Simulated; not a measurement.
# CsCl, a composed functional: a self-consistent calculation at fixed positions

Program: an electronic-structure code (development build), plane waves with its own PAW datasets. The cell matches entry 9009743 of the Crystallography Open Database, at 1.024 times its volume per atom.

## Input

Lengths are in Å, energies in eV and positions fractional. Keys for the starting density, mixing and convergence are left out.

```yaml
crystal:
  lattice:
    - [4.148317, 0.0, 0.0]
    - [0.0, 4.148317, 0.0]
    - [0.0, 0.0, 4.148317]
  atoms:
    - { symbol: Cs, position: [0.0, 0.0, 0.0] }
    - { symbol: Cl, position: [0.5, 0.5, 0.5] }
kpoints:
  mp_grid: { grid: [3, 3, 3], shift: [0, 0, 0] }
magnetization:
  spin_polarized: false
scf:
  occupations: { method: fermi_dirac }
hamiltonian:
  pseudopotentials: { kind: paw }
  xc: { exchange: pbesol, correlation: pbesol, exx: { coeff: 0.099 } }
basis:
  ecutwfc: 420
```

## Result

The hybrid ran on the mesh above. Its free energy and density were then corrected to a 4×4×4 mesh, by adding the change that a PBEsol run showed between the two meshes.

- Free energy: -6664.0635 eV per cell, -3332.0317 eV per atom (its zero depends on the PAW datasets)
- Valence electrons: 16
- k-points at the start of the run: 4
- Spin: not polarised

Electrons near each atom are the smooth valence density's integral over a sphere (radii in Å: Cs 1.40, Cl 1.28). The spheres may overlap, only waves up to 11 Å⁻¹ are summed, and the values aren't ionic charges.

| Atom | Electrons |
|---|---|
| Cs 1 | 6.68 |
| Cl 2 | 6.19 |

Long-wave Fourier components of the smooth valence density, as its integral over the cell times exp(-iG·r), in electrons:

| h k l | d, Å | Re | Im |
|---|---|---|---|
| 0 0 1 | 4.148 | -0.19 | 0.00 |
| 0 1 0 | 4.148 | -0.19 | 0.00 |
| 1 0 0 | 4.148 | -0.19 | 0.00 |
| 0 1 1 | 2.933 | 6.27 | 0.00 |
| 0 1 -1 | 2.933 | 6.27 | 0.00 |
| 1 0 1 | 2.933 | 6.27 | 0.00 |
| 1 0 -1 | 2.933 | 6.27 | 0.00 |
| 1 1 0 | 2.933 | 6.27 | 0.00 |
| 1 -1 0 | 2.933 | 6.27 | 0.00 |
| 1 1 1 | 2.395 | -0.64 | 0.00 |
| 1 1 -1 | 2.395 | -0.64 | 0.00 |
| 1 -1 1 | 2.395 | -0.64 | 0.00 |
| 1 -1 -1 | 2.395 | -0.64 | 0.00 |
| 0 0 2 | 2.074 | 2.31 | 0.00 |

This state isn't known to be the ground state.
